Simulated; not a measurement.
# CdSnNa2Se4Co, a composed functional: a self-consistent calculation at fixed positions

Program: an electronic-structure code (development build), plane waves with its own PAW datasets. The cell is a crystal's, with a point defect. It was generated, and needn't be a real material.

## Input

Lengths are in Å, energies in eV and positions fractional. Keys for the starting density, mixing and convergence are left out.

```yaml
crystal:
  lattice:
    - [4.845288, 4.94775, 0.027633]
    - [4.868874, -4.970989, 0.062913]
    - [4.818899, 0.005873, -5.062252]
  atoms:
    - { symbol: Cd, position: [0.044475, 0.98486, 0.474478] }
    - { symbol: Sn, position: [0.217282, 0.743122, 0.969217] }
    - { symbol: Na, position: [0.79187, 0.205521, 0.971073] }
    - { symbol: Na, position: [0.536673, 0.467022, 0.468254] }
    - { symbol: Se, position: [0.611187, 0.872438, 0.95647] }
    - { symbol: Se, position: [0.11513, 0.371221, 0.04419] }
    - { symbol: Se, position: [0.297259, 0.054344, 0.591988] }
    - { symbol: Se, position: [0.88575, 0.67128, 0.451212] }
    - { symbol: Co, position: [0.652811, 0.547826, 0.896304] }
kpoints:
  mp_grid: { grid: [3, 3, 4], shift: [0.5, 0.5, 0.5] }
magnetization:
  spin_polarized: false
scf:
  occupations: { method: fermi_dirac }
  lower_state_search: "off"
hamiltonian:
  pseudopotentials: { kind: paw }
  xc: { exchange: r2scan, correlation: pbesol }
basis:
  ecutwfc: 500
```

## Result

- Free energy: -44379.2356 eV per cell, -4931.0262 eV per atom (its zero depends on the PAW datasets)
- Energy extrapolated to zero smearing: -44379.1266 eV per cell
- Valence electrons: 133
- k-points at the start of the run: 18
- Spin: not polarised

Electrons near each atom are the smooth valence density's integral over a sphere (radii in Å: Cd 1.40, Sn 1.40, Na 1.40, Se 1.40, Co 1.39). The spheres may overlap, only waves up to 11 Å⁻¹ are summed, and the values aren't ionic charges.

| Atom | Electrons |
|---|---|
| Cd 1 | 18.80 |
| Sn 2 | 12.38 |
| Na 3 | 8.32 |
| Na 4 | 8.23 |
| Se 5 | 15.05 |
| Se 6 | 15.15 |
| Se 7 | 15.39 |
| Se 8 | 15.16 |
| Co 9 | 16.32 |

Long-wave Fourier components of the smooth valence density, as its integral over the cell times exp(-iG·r), in electrons:

| h k l | d, Å | Re | Im |
|---|---|---|---|
| 0 1 0 | 5.795 | 3.33 | 16.4 |
| 1 0 0 | 5.750 | 11.0 | 1.56 |
| 1 0 1 | 5.712 | -20.9 | -5.37 |
| 0 1 1 | 5.705 | -27.3 | 4.24 |
| 0 0 1 | 5.107 | 7.98 | 11.8 |
| 1 -1 0 | 4.959 | 19.3 | -16.1 |
| 1 1 1 | 4.857 | 5.58 | -1.79 |
| 1 -1 1 | 3.570 | -24.1 | 48.1 |
| 1 1 0 | 3.549 | -0.92 | -21.3 |
| 1 -1 -1 | 3.546 | -36.7 | 48.6 |
| 1 1 2 | 3.490 | 4.95 | 10.9 |
| 0 2 1 | 3.478 | -21.1 | 30.4 |
| 2 0 1 | 3.462 | -20.3 | -53.3 |
| 0 1 -1 | 3.079 | -16.9 | -4.98 |

This state isn't known to be the ground state.
